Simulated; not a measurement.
# Ti4C2S2, PBE with spin-orbit coupling: a self-consistent calculation at fixed positions

Program: an electronic-structure code (development build), plane waves with its own PAW datasets. The cell is strained, with displaced atoms. It was generated, and needn't be a real material.

## Input

Lengths are in Å, energies in eV and positions fractional. Keys for the starting density, mixing and convergence are left out.

```yaml
crystal:
  lattice:
    - [1.565391, 2.756247, 0.064917]
    - [-1.610241, 2.782141, 0.016756]
    - [0.168041, 0.164525, 11.209528]
  atoms:
    - { symbol: Ti, position: [0.353682, 0.312791, 0.087294], spin: 1, spin_axis: [0.01499, 0.01467, 0.99978] }
    - { symbol: Ti, position: [0.697766, 0.634899, 0.594705], spin: 1, spin_axis: [0.01499, 0.01467, 0.99978] }
    - { symbol: Ti, position: [0.381202, 0.252042, 0.399176], spin: 1, spin_axis: [0.01499, 0.01467, 0.99978] }
    - { symbol: Ti, position: [0.661117, 0.724786, 0.898796], spin: 1, spin_axis: [0.01499, 0.01467, 0.99978] }
    - { symbol: C, position: [0.996465, 0.032535, 0.008979] }
    - { symbol: C, position: [0.043699, 0.970663, 0.514913] }
    - { symbol: S, position: [0.60967, 0.857128, 0.244187] }
    - { symbol: S, position: [0.350318, 0.289804, 0.747423] }
kpoints:
  mp_grid: { grid: [7, 6, 2], shift: [0.5, 0.5, 0.5] }
magnetization:
  noncollinear: true
  spin_orbit: true
scf:
  occupations: { method: fermi_dirac, width: 0.0376 }
hamiltonian:
  pseudopotentials: { kind: paw_fr }
  xc: pbe
basis:
  ecutwfc: 420
```

## Result

- Free energy: -12312.1064 eV per cell, -1539.0133 eV per atom (its zero depends on the PAW datasets)
- Energy extrapolated to zero smearing: -12312.1001 eV per cell
- Valence electrons: 68
- k-points at the start of the run: 84
- Spin: spinor wavefunctions, with every site's spin moment under 0.01 μB

Electrons near each atom are the smooth valence density's integral over a sphere (radii in Å: Ti 1.40, C 1.06, S 1.32). The spheres may overlap, only waves up to 11 Å⁻¹ are summed, and the values aren't ionic charges.

| Atom | Electrons |
|---|---|
| Ti 1 | 11.82 |
| Ti 2 | 11.60 |
| Ti 3 | 11.50 |
| Ti 4 | 11.34 |
| C 5 | 4.06 |
| C 6 | 4.00 |
| S 7 | 5.81 |
| S 8 | 5.64 |

Long-wave Fourier components of the smooth valence density, as its integral over the cell times exp(-iG·r), in electrons:

| h k l | d, Å | Re | Im |
|---|---|---|---|
| 0 0 1 | 11.202 | 0.40 | 0.62 |
| 0 0 2 | 5.601 | 12.0 | -0.61 |
| 0 0 3 | 3.734 | 0.98 | 0.10 |
| 0 0 4 | 2.800 | -11.3 | -3.42 |
| 0 1 0 | 2.774 | -2.88 | -1.80 |
| 1 1 0 | 2.768 | -15.9 | 1.27 |
| 1 0 0 | 2.734 | -13.6 | 1.22 |
| 1 1 1 | 2.706 | 9.08 | 2.42 |
| 0 1 -1 | 2.700 | 10.9 | 4.12 |
| 0 1 1 | 2.685 | -9.39 | -3.10 |
| 1 0 1 | 2.681 | -9.65 | 1.36 |
| 1 1 -1 | 2.669 | -10.2 | 1.57 |
| 1 0 -1 | 2.631 | 8.54 | -3.03 |
| 1 1 2 | 2.511 | 0.74 | -4.21 |

This state isn't known to be the ground state.
